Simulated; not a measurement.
# NpO2, a composed functional: a self-consistent calculation at fixed positions

Program: an electronic-structure code (development build), plane waves with its own PAW datasets. The cell matches entry 9009025 of the Crystallography Open Database, at 1.009 times its volume per atom.

## Input

Lengths are in Å, energies in eV and positions fractional. Keys for the starting density, mixing and convergence are left out.

```yaml
crystal:
  lattice:
    - [0.0, 2.724794, 2.724794]
    - [2.724794, 0.0, 2.724794]
    - [2.724794, 2.724794, 0.0]
  atoms:
    - { symbol: Np, position: [0.0, 0.0, 0.0] }
    - { symbol: O, position: [0.25, 0.25, 0.25] }
    - { symbol: O, position: [0.75, 0.75, 0.75] }
kpoints:
  mp_grid: { grid: [6, 6, 6], shift: [0.0, 0.0, 0.0] }
magnetization:
  spin_polarized: false
scf:
  occupations: { method: methfessel_paxton, width: 0.2016 }
  lower_state_search: "off"
hamiltonian:
  pseudopotentials: { kind: paw }
  xc: { exchange: { rpw86: 0.76, rpbe: 0.24 }, correlation: lyp }
basis:
  ecutwfc: 420
```

## Result

- Free energy: -15776.2639 eV per cell, -5258.7546 eV per atom (its zero depends on the PAW datasets)
- Energy extrapolated to zero smearing: -15776.2569 eV per cell
- Valence electrons: 27
- k-points at the start of the run: 16
- Spin: not polarised

Electrons near each atom are the smooth valence density's integral over a sphere (radii in Å: Np 1.40, O 0.95). The spheres may overlap, only waves up to 11 Å⁻¹ are summed, and the values aren't ionic charges.

| Atom | Electrons |
|---|---|
| Np 1 | 12.08 |
| O 2 | 5.74 |
| O 3 | 5.74 |

Long-wave Fourier components of the smooth valence density, as the integral over the cell of the density times exp(-iG·r), in electrons:

| h k l | d, Å | Re | Im |
|---|---|---|---|
| 0 0 1 | 3.146 | 6.95 | 0.00 |
| 0 1 0 | 3.146 | 6.95 | 0.00 |
| 1 0 0 | 3.146 | 6.95 | 0.00 |
| 1 1 1 | 3.146 | 6.95 | 0.00 |
| 0 1 1 | 2.725 | -2.89 | 0.00 |
| 1 0 1 | 2.725 | -2.89 | 0.00 |
| 1 1 0 | 2.725 | -2.89 | 0.00 |
| 0 1 -1 | 1.927 | 8.36 | 0.00 |
| 1 0 -1 | 1.927 | 8.36 | 0.00 |
| 1 1 2 | 1.927 | 8.36 | 0.00 |
| 1 2 1 | 1.927 | 8.36 | 0.00 |
| 1 -1 0 | 1.927 | 8.36 | 0.00 |
| 2 1 1 | 1.927 | 8.36 | 0.00 |
| 0 1 2 | 1.643 | 1.39 | 0.00 |

This state isn't known to be the ground state.
